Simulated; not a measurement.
# Ga6Rh2Mg2, a composed functional: a self-consistent calculation at fixed positions

Program: an electronic-structure code (development build), plane waves with its own PAW datasets. The cell is a stack of two films. It was generated, and needn't be a real material.

## Input

Lengths are in Å, energies in eV and positions fractional. Keys for the starting density, mixing and convergence are left out.

```yaml
crystal:
  lattice:
    - [3.663828, 0.035388, -0.011153]
    - [-0.474988, -2.802542, -0.028155]
    - [-0.050981, 0.173683, 16.044571]
  atoms:
    - { symbol: Ga, position: [0.237782, 0.745885, 0.150808] }
    - { symbol: Ga, position: [0.177271, 0.746431, 0.375094] }
    - { symbol: Ga, position: [0.235353, 0.884498, 0.576431] }
    - { symbol: Ga, position: [0.805712, 0.980522, 0.048803] }
    - { symbol: Ga, position: [0.752934, 0.057453, 0.248036] }
    - { symbol: Ga, position: [0.733491, 0.121426, 0.477518] }
    - { symbol: Rh, position: [0.599286, 0.888044, 0.77327] }
    - { symbol: Rh, position: [0.486036, 0.944492, 0.930212] }
    - { symbol: Mg, position: [0.004851, 0.394168, 0.680484] }
    - { symbol: Mg, position: [0.015862, 0.435948, 0.842539] }
kpoints:
  mp_grid: { grid: [5, 6, 2], shift: [0.5, 0.5, 0.0] }
magnetization:
  spin_polarized: false
scf:
  occupations: { method: fermi_dirac }
  lower_state_search: "off"
hamiltonian:
  pseudopotentials: { kind: paw }
  xc: { exchange: rpw86, correlation: pbe }
basis:
  ecutwfc: 420
```

## Result

- Free energy: -39638.4187 eV per cell, -3963.8419 eV per atom (its zero depends on the PAW datasets)
- Energy extrapolated to zero smearing: -39638.3303 eV per cell
- Valence electrons: 132
- k-points at the start of the run: 30
- Spin: not polarised

Electrons near each atom are the smooth valence density's integral over a sphere (radii in Å: Ga 1.40, Rh 1.40, Mg 1.40). The spheres may overlap, only waves up to 11 Å⁻¹ are summed, and the values aren't ionic charges.

| Atom | Electrons |
|---|---|
| Ga 1 | 12.15 |
| Ga 2 | 11.96 |
| Ga 3 | 12.25 |
| Ga 4 | 12.28 |
| Ga 5 | 11.99 |
| Ga 6 | 12.12 |
| Rh 7 | 16.55 |
| Rh 8 | 16.42 |
| Mg 9 | 9.57 |
| Mg 10 | 9.85 |

Long-wave Fourier components of the smooth valence density, as its integral over the cell times exp(-iG·r), in electrons:

| h k l | d, Å | Re | Im |
|---|---|---|---|
| 0 0 1 | 16.042 | 5.57 | 8.80 |
| 0 0 2 | 8.021 | -2.17 | 4.93 |
| 0 0 3 | 5.347 | -10.9 | -2.31 |
| 0 0 4 | 4.010 | 2.04 | 0.49 |
| 1 0 0 | 3.606 | 1.83 | 5.57 |
| 1 0 -1 | 3.526 | -9.17 | 14.1 |
| 1 0 1 | 3.511 | -12.0 | 2.44 |
| 1 0 -2 | 3.301 | 1.96 | 7.61 |
| 1 0 2 | 3.277 | -10.5 | -12.0 |
| 0 0 5 | 3.208 | 4.38 | 3.84 |
| 1 0 -3 | 3.003 | -3.01 | 5.43 |
| 1 0 3 | 2.976 | 14.3 | -8.97 |
| 0 1 0 | 2.797 | 34.7 | 18.3 |
| 0 1 -1 | 2.766 | -0.40 | 12.0 |

This state isn't known to be the ground state.
